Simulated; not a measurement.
# CuCrS2, r2SCAN +U: a self-consistent calculation at fixed positions

Program: an electronic-structure code (development build), plane waves with its own PAW datasets. The cell matches entry 9012112 of the Crystallography Open Database, at 1.014 times its volume per atom.

## Input

Lengths are in Å, energies in eV and positions fractional. Keys for the starting density, mixing and convergence are left out.

```yaml
crystal:
  lattice:
    - [1.74432325, 1.00708448, 6.23364512]
    - [-1.74432325, 1.00708448, 6.23364512]
    - [0.0, -2.01416897, 6.23364512]
  atoms:
    - { symbol: Cu, position: [0.1475, 0.1475, 0.1475], spin: 1.0 }
    - { symbol: Cr, position: [0.0, 0.0, 0.0], spin: -3.0 }
    - { symbol: S, position: [0.2661, 0.2661, 0.2661] }
    - { symbol: S, position: [0.7417, 0.7417, 0.7417] }
kpoints:
  mp_grid: { grid: [6, 6, 6], shift: [0.0, 0.0, 0.0] }
magnetization:
  spin_polarized: true
scf:
  occupations: { method: fermi_dirac }
hamiltonian:
  pseudopotentials: { kind: paw }
  xc: r2scan
  hubbard:
    projectors: all-electron-ortho-atomic
    sites: [{ species: Cr, l: d, u_eff: 5.45 }]
basis:
  ecutwfc: 500
```

## Result

- Free energy: -11825.6356 eV per cell, -2956.4089 eV per atom (its zero depends on the PAW datasets)
- Energy extrapolated to zero smearing: -11825.6308 eV per cell
- Valence electrons: 45
- k-points at the start of the run: 32
- Spin: collinear
- Total spin moment of the cell: about -3.0 μB

Electrons near each atom are the smooth valence density's integral over a sphere (radii in Å: Cu 1.40, Cr 1.40, S 1.32). The spheres may overlap, only waves up to 11 Å⁻¹ are summed, and the values aren't ionic charges. The spin moments are the program's own, from other spheres that don't overlap.

| Atom | Electrons | Spin moment, μB |
|---|---|---|
| Cu 1 | 18.56 | 0.12 |
| Cr 2 | 13.39 | -3.19 |
| S 3 | 5.56 | 0.23 |
| S 4 | 5.58 | 0.17 |

Eigenvalues of the Hubbard occupation matrices (spin up; spin down):

- Cr 2 3d: 0.04 0.04 0.05 0.19 0.19; 0.58 0.58 0.99 0.99 0.99

Long-wave Fourier components of the smooth valence density, as its integral over the cell times exp(-iG·r), in electrons:

| h k l | d, Å | Re | Im |
|---|---|---|---|
| 1 1 1 | 6.234 | -1.81 | -6.38 |
| 2 2 2 | 3.117 | 15.7 | 10.5 |
| 0 0 1 | 2.983 | 17.6 | -11.6 |
| 0 1 0 | 2.983 | 17.6 | -11.6 |
| 1 0 0 | 2.983 | 17.6 | -11.6 |
| 1 1 0 | 2.875 | 0.25 | -13.5 |
| 1 0 1 | 2.875 | 0.25 | -13.5 |
| 0 1 1 | 2.875 | 0.25 | -13.5 |
| 1 1 2 | 2.538 | 0.49 | 6.84 |
| 2 1 1 | 2.538 | 0.49 | 6.84 |
| 1 2 1 | 2.538 | 0.49 | 6.84 |
| 2 1 2 | 2.350 | 5.60 | 12.9 |
| 2 2 1 | 2.350 | 5.60 | 12.9 |
| 1 2 2 | 2.350 | 5.60 | 12.9 |

This state isn't known to be the ground state.
